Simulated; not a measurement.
# Se4Yb2W2, PBE: a self-consistent calculation at fixed positions

Program: an electronic-structure code (development build), plane waves with its own PAW datasets. The cell is disordered. It was generated, and needn't be a real material.

## Input

Lengths are in Å, energies in eV and positions fractional. Keys for the starting density, mixing and convergence are left out.

```yaml
crystal:
  lattice:
    - [5.675249, -0.990799, -0.253188]
    - [-0.443976, 5.201397, -0.752841]
    - [0.081141, 1.064916, 6.325264]
  atoms:
    - { symbol: Se, position: [0.913219, 0.10168, 0.582042] }
    - { symbol: Se, position: [0.46797, 0.921594, 0.546702] }
    - { symbol: Se, position: [0.476656, 0.910403, 0.935481] }
    - { symbol: Se, position: [0.137884, 0.984529, 0.289395] }
    - { symbol: Yb, position: [0.788807, 0.569966, 0.468991] }
    - { symbol: Yb, position: [0.276875, 0.518356, 0.234614] }
    - { symbol: W, position: [0.833888, 0.363444, 0.931001] }
    - { symbol: W, position: [0.344038, 0.356972, 0.754135] }
kpoints:
  mp_grid: { grid: [3, 4, 3], shift: [0.0, 0.5, 0.5] }
magnetization:
  spin_polarized: false
scf:
  occupations: { method: fermi_dirac }
  lower_state_search: "off"
hamiltonian:
  pseudopotentials: { kind: paw }
  xc: pbe
basis:
  ecutwfc: 420
```

## Result

- Free energy: -70231.2141 eV per cell, -8778.9018 eV per atom (its zero depends on the PAW datasets)
- Energy extrapolated to zero smearing: -70231.0345 eV per cell
- Valence electrons: 140
- k-points at the start of the run: 18
- Spin: not polarised

Electrons near each atom are the smooth valence density's integral over a sphere (radii in Å: Se 1.40, Yb 1.40, W 1.40). The spheres may overlap, only waves up to 11 Å⁻¹ are summed, and the values aren't ionic charges.

| Atom | Electrons |
|---|---|
| Se 1 | 15.25 |
| Se 2 | 15.14 |
| Se 3 | 14.99 |
| Se 4 | 15.17 |
| Yb 5 | 22.14 |
| Yb 6 | 22.15 |
| W 7 | 12.03 |
| W 8 | 12.05 |

Long-wave Fourier components of the smooth valence density, as its integral over the cell times exp(-iG·r), in electrons:

| h k l | d, Å | Re | Im |
|---|---|---|---|
| 0 0 1 | 6.403 | -24.6 | -5.76 |
| 1 0 0 | 5.581 | -5.56 | -8.24 |
| 0 1 0 | 5.112 | -4.54 | 1.17 |
| 1 -1 0 | 4.336 | -7.01 | 9.63 |
| 1 0 -1 | 4.328 | 10.4 | -2.97 |
| 1 0 1 | 4.096 | -33.7 | -27.6 |
| 0 1 1 | 4.010 | 11.2 | 5.93 |
| 0 1 -1 | 3.981 | -18.1 | -21.2 |
| 1 -1 -1 | 3.676 | -12.4 | 20.3 |
| 1 -1 1 | 3.510 | -18.7 | 2.97 |
| 1 1 0 | 3.379 | -3.62 | -20.9 |
| 0 0 2 | 3.202 | 9.28 | 7.13 |
| 1 1 -1 | 3.025 | -5.45 | 22.6 |
| 1 1 1 | 2.954 | 8.94 | -0.58 |

This state isn't known to be the ground state.
